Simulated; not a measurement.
# Ba2AsReO6, HSE06: a self-consistent calculation at fixed positions

Program: an electronic-structure code (development build), plane waves with its own PAW datasets. The cell is a known structure type with other elements put in, at an estimated volume. It was generated, and needn't be a real material.

## Input

Lengths are in Å, energies in eV and positions fractional. Keys for the starting density, mixing and convergence are left out.

```yaml
crystal:
  lattice:
    - [0.0, 4.188983, 4.188983]
    - [4.188983, 0.0, 4.188983]
    - [4.188983, 4.188983, 0.0]
  atoms:
    - { symbol: Ba, position: [0.25, 0.25, 0.25] }
    - { symbol: Ba, position: [0.75, 0.75, 0.75] }
    - { symbol: As, position: [0.5, 0.5, 0.5] }
    - { symbol: Re, position: [0.0, 0.0, 0.0] }
    - { symbol: O, position: [0.75, 0.25, 0.25] }
    - { symbol: O, position: [0.25, 0.75, 0.25] }
    - { symbol: O, position: [0.25, 0.75, 0.75] }
    - { symbol: O, position: [0.75, 0.25, 0.75] }
    - { symbol: O, position: [0.25, 0.25, 0.75] }
    - { symbol: O, position: [0.75, 0.75, 0.25] }
kpoints:
  mp_grid: { grid: [2, 2, 2], shift: [0, 0, 0] }
magnetization:
  spin_polarized: false
scf:
  occupations: { method: fermi_dirac }
hamiltonian:
  pseudopotentials: { kind: paw }
  xc: hse06
basis:
  ecutwfc: 420
```

## Result

The hybrid ran on the mesh above. Its free energy and density were then corrected to a 4×4×4 mesh, by adding the change that a PBE run showed between the two meshes.

- Free energy: -31040.1123 eV per cell, -3104.0112 eV per atom (its zero depends on the PAW datasets)
- Valence electrons: 86
- k-points at the start of the run: 3
- Spin: not polarised

Electrons near each atom are the smooth valence density's integral over a sphere (radii in Å: Ba 1.40, As 1.40, Re 1.40, O 0.95). The spheres may overlap, only waves up to 11 Å⁻¹ are summed, and the values aren't ionic charges.

| Atom | Electrons |
|---|---|
| Ba 1 | 7.34 |
| Ba 2 | 7.34 |
| As 3 | 14.05 |
| Re 4 | 13.50 |
| O 5 | 5.66 |
| O 6 | 5.66 |
| O 7 | 5.66 |
| O 8 | 5.66 |
| O 9 | 5.66 |
| O 10 | 5.66 |

Long-wave Fourier components of the smooth valence density, as its integral over the cell times exp(-iG·r), in electrons:

| h k l | d, Å | Re | Im |
|---|---|---|---|
| 0 0 1 | 4.837 | -0.96 | 0.00 |
| 0 1 0 | 4.837 | -0.96 | 0.00 |
| 1 0 0 | 4.837 | -0.96 | 0.00 |
| 1 1 1 | 4.837 | -0.96 | 0.00 |
| 0 1 1 | 4.189 | 21.7 | 0.00 |
| 1 0 1 | 4.189 | 21.7 | 0.00 |
| 1 1 0 | 4.189 | 21.7 | 0.00 |
| 0 1 -1 | 2.962 | 15.3 | 0.00 |
| 1 0 -1 | 2.962 | 15.3 | 0.00 |
| 1 1 2 | 2.962 | 15.3 | 0.00 |
| 1 2 1 | 2.962 | 15.3 | 0.00 |
| 1 -1 0 | 2.962 | 15.3 | 0.00 |
| 2 1 1 | 2.962 | 15.3 | 0.00 |
| 0 1 2 | 2.526 | -2.24 | 0.00 |

This state isn't known to be the ground state.
